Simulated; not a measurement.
# Na2Fe2F6, r2SCAN: a self-consistent calculation at fixed positions

Program: an electronic-structure code (development build), plane waves with its own PAW datasets. The cell is strained, with displaced atoms. It was generated, and needn't be a real material.

## Input

Lengths are in Å, energies in eV and positions fractional. Keys for the starting density, mixing and convergence are left out.

```yaml
crystal:
  lattice:
    - [3.154111, 0.045617, 0.026502]
    - [1.502848, -4.962392, 0.108141]
    - [-0.062999, 0.138658, -6.981068]
  atoms:
    - { symbol: Na, position: [0.677386, 0.52471, 0.751219] }
    - { symbol: Na, position: [0.248278, 0.49703, 0.248571] }
    - { symbol: Fe, position: [0.020098, 0.019357, 0.975305] }
    - { symbol: Fe, position: [0.013021, 0.015286, 0.509633] }
    - { symbol: F, position: [0.08593, 0.847209, 0.731157] }
    - { symbol: F, position: [0.988929, 0.165944, 0.242189] }
    - { symbol: F, position: [0.691604, 0.719212, 0.042239] }
    - { symbol: F, position: [0.378263, 0.271883, 0.546562] }
    - { symbol: F, position: [0.454968, 0.199117, 0.965205] }
    - { symbol: F, position: [0.553802, 0.758061, 0.437297] }
kpoints:
  mp_grid: { grid: [6, 4, 3], shift: [0.0, 0.0, 0.5] }
magnetization:
  spin_polarized: false
scf:
  occupations: { method: methfessel_paxton, width: 0.0237 }
  lower_state_search: "off"
hamiltonian:
  pseudopotentials: { kind: paw }
  xc: r2scan
basis:
  ecutwfc: 500
```

## Result

- Free energy: -16811.4730 eV per cell, -1681.1473 eV per atom (its zero depends on the PAW datasets)
- Energy extrapolated to zero smearing: -16811.4730 eV per cell
- Valence electrons: 92
- k-points at the start of the run: 38
- Spin: not polarised

Electrons near each atom are the smooth valence density's integral over a sphere (radii in Å: Na 1.40, Fe 1.40, F 0.96). The spheres may overlap, only waves up to 11 Å⁻¹ are summed, and the values aren't ionic charges.

| Atom | Electrons |
|---|---|
| Na 1 | 8.45 |
| Na 2 | 8.47 |
| Fe 3 | 16.53 |
| Fe 4 | 16.19 |
| F 5 | 6.86 |
| F 6 | 6.77 |
| F 7 | 6.73 |
| F 8 | 6.75 |
| F 9 | 6.86 |
| F 10 | 6.76 |

Long-wave Fourier components of the smooth valence density, as its integral over the cell times exp(-iG·r), in electrons:

| h k l | d, Å | Re | Im |
|---|---|---|---|
| 0 0 1 | 6.976 | -0.07 | 2.09 |
| 0 1 0 | 4.981 | 19.1 | -1.95 |
| 0 1 -1 | 4.131 | 5.03 | -4.51 |
| 0 1 1 | 3.980 | -3.59 | 2.79 |
| 0 0 2 | 3.488 | 17.5 | 0.69 |
| 1 0 0 | 3.032 | 13.6 | -3.87 |
| 1 1 0 | 2.980 | 19.0 | -5.90 |
| 0 1 -2 | 2.911 | 30.1 | -6.51 |
| 0 1 2 | 2.806 | 27.5 | -0.65 |
| 1 0 -1 | 2.786 | 6.70 | 6.23 |
| 1 0 1 | 2.775 | -4.55 | 3.98 |
| 1 1 -1 | 2.770 | -5.00 | -5.85 |
| 1 1 1 | 2.712 | -1.11 | 7.33 |
| 0 2 0 | 2.490 | 9.58 | -8.70 |

This state isn't known to be the ground state.
